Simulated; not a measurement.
# P3Ag3Ca3, r2SCAN: a self-consistent calculation at fixed positions

Program: an electronic-structure code (development build), plane waves with its own PAW datasets. The cell matches entry 7209300 of the Crystallography Open Database, at 1.021 times its volume per atom.

## Input

Lengths are in Å, energies in eV and positions fractional. Keys for the starting density, mixing and convergence are left out.

```yaml
crystal:
  lattice:
    - [7.0940367, 0.0, 0.0]
    - [-3.54701835, 6.14361704, 0.0]
    - [0.0, 0.0, 4.20305312]
  atoms:
    - { symbol: P, position: [0.3333, 0.6667, 0.0] }
    - { symbol: P, position: [0.6667, 0.3333, 0.0] }
    - { symbol: Ag, position: [0.2505, 0.0, 0.0] }
    - { symbol: Ag, position: [0.7495, 0.7495, 0.0] }
    - { symbol: Ag, position: [0.0, 0.2505, 0.0] }
    - { symbol: Ca, position: [0.5871, 0.0, 0.5] }
    - { symbol: Ca, position: [0.4129, 0.4129, 0.5] }
    - { symbol: Ca, position: [0.0, 0.5871, 0.5] }
    - { symbol: P, position: [0.0, 0.0, 0.5] }
kpoints:
  mp_grid: { grid: [3, 3, 4], shift: [0.0, 0.0, 0.5] }
magnetization:
  spin_polarized: false
scf:
  occupations: { method: fermi_dirac }
  lower_state_search: "off"
hamiltonian:
  pseudopotentials: { kind: paw }
  xc: r2scan
basis:
  ecutwfc: 500
```

## Result

- Free energy: -30562.2525 eV per cell, -3395.8058 eV per atom (its zero depends on the PAW datasets)
- Energy extrapolated to zero smearing: -30562.2524 eV per cell
- Valence electrons: 102
- k-points at the start of the run: 8
- Spin: not polarised

Electrons near each atom are the smooth valence density's integral over a sphere (radii in Å: P 1.39, Ag 1.40, Ca 1.40). The spheres may overlap, only waves up to 11 Å⁻¹ are summed, and the values aren't ionic charges.

| Atom | Electrons |
|---|---|
| P 1 | 4.52 |
| P 2 | 4.52 |
| Ag 3 | 18.10 |
| Ag 4 | 18.10 |
| Ag 5 | 18.10 |
| Ca 6 | 8.46 |
| Ca 7 | 8.46 |
| Ca 8 | 8.46 |
| P 9 | 4.49 |

Long-wave Fourier components of the smooth valence density, as its integral over the cell times exp(-iG·r), in electrons:

| h k l | d, Å | Re | Im |
|---|---|---|---|
| 0 1 0 | 6.144 | 11.0 | 0.00 |
| 1 0 0 | 6.144 | 11.0 | 0.00 |
| 1 -1 0 | 6.144 | 11.0 | 0.00 |
| 0 0 1 | 4.203 | 27.7 | 0.00 |
| 1 1 0 | 3.547 | -14.6 | -15.9 |
| 2 -1 0 | 3.547 | -14.6 | 15.9 |
| 1 -2 0 | 3.547 | -14.6 | -15.9 |
| 0 1 1 | 3.469 | 13.4 | 0.00 |
| 0 1 -1 | 3.469 | 13.4 | 0.00 |
| 1 0 1 | 3.469 | 13.4 | 0.00 |
| 1 0 -1 | 3.469 | 13.4 | 0.00 |
| 1 -1 1 | 3.469 | 13.4 | 0.00 |
| 1 -1 -1 | 3.469 | 13.4 | 0.00 |
| 0 2 0 | 3.072 | -2.04 | 0.00 |

This state isn't known to be the ground state.
